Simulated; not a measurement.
# Pd4Sb4Se4, a composed functional: a self-consistent calculation at fixed positions

Program: an electronic-structure code (development build), plane waves with its own PAW datasets. The cell is a slab in vacuum. It was generated, and needn't be a real material.

## Input

Lengths are in Å, energies in eV and positions fractional. Keys for the starting density, mixing and convergence are left out.

```yaml
crystal:
  lattice:
    - [8.937176, 0.0, 0.0]
    - [-4.437956, -7.594859, 0.0]
    - [0.0, 0.0, 10.681398]
  atoms:
    - { symbol: Pd, position: [0.55449, 0.409274, 0.159981] }
    - { symbol: Pd, position: [0.109853, 0.448841, 0.172164] }
    - { symbol: Pd, position: [0.560879, 0.922441, 0.170181] }
    - { symbol: Pd, position: [0.066034, 0.897482, 0.169589] }
    - { symbol: Sb, position: [0.810309, 0.415223, 0.300994] }
    - { symbol: Sb, position: [0.575264, 0.671687, 0.302138] }
    - { symbol: Sb, position: [0.233482, 0.727166, 0.149228] }
    - { symbol: Sb, position: [0.340955, 0.188965, 0.301288] }
    - { symbol: Se, position: [0.826638, 0.698334, 0.039691] }
    - { symbol: Se, position: [0.891009, 0.140908, 0.203556] }
    - { symbol: Se, position: [0.580362, 0.16771, 0.034469] }
    - { symbol: Se, position: [0.309471, 0.408633, 0.027126] }
kpoints:
  mp_grid: { grid: [3, 3, 1], shift: [0.0, 0.5, 0.0] }
magnetization:
  spin_polarized: false
scf:
  occupations: { method: fermi_dirac }
  lower_state_search: "off"
hamiltonian:
  pseudopotentials: { kind: paw }
  xc: { exchange: r2scan, correlation: pbesol }
basis:
  ecutwfc: 500
```

## Result

- Free energy: -75939.3246 eV per cell, -6328.2771 eV per atom (its zero depends on the PAW datasets)
- Energy extrapolated to zero smearing: -75939.1401 eV per cell
- Valence electrons: 196
- k-points at the start of the run: 5
- Spin: not polarised

Electrons near each atom are the smooth valence density's integral over a sphere (radii in Å: Pd 1.40, Sb 1.40, Se 1.40). The spheres may overlap, only waves up to 11 Å⁻¹ are summed, and the values aren't ionic charges.

| Atom | Electrons |
|---|---|
| Pd 1 | 17.42 |
| Pd 2 | 17.69 |
| Pd 3 | 17.29 |
| Pd 4 | 17.18 |
| Sb 5 | 12.84 |
| Sb 6 | 12.88 |
| Sb 7 | 13.41 |
| Sb 8 | 12.93 |
| Se 9 | 14.85 |
| Se 10 | 14.92 |
| Se 11 | 14.83 |
| Se 12 | 14.84 |

Long-wave Fourier components of the smooth valence density, as its integral over the cell times exp(-iG·r), in electrons:

| h k l | d, Å | Re | Im |
|---|---|---|---|
| 0 0 1 | 10.681 | 78.9 | -137 |
| 1 0 0 | 7.716 | -16.0 | 4.48 |
| 1 -1 0 | 7.689 | 3.30 | -6.81 |
| 0 1 0 | 7.595 | -17.1 | -9.09 |
| 1 0 1 | 6.255 | -2.51 | 1.77 |
| 1 0 -1 | 6.255 | -7.54 | -8.53 |
| 1 -1 1 | 6.240 | -0.02 | 0.09 |
| 1 -1 -1 | 6.240 | -1.59 | -5.16 |
| 0 1 1 | 6.190 | -9.89 | 8.24 |
| 0 1 -1 | 6.190 | -0.80 | -6.23 |
| 0 0 2 | 5.341 | -38.4 | -67.5 |
| 2 -1 0 | 4.469 | 3.77 | -0.02 |
| 1 1 0 | 4.413 | -0.79 | 18.1 |
| 1 -2 0 | 4.398 | -12.0 | -7.04 |

This state isn't known to be the ground state.
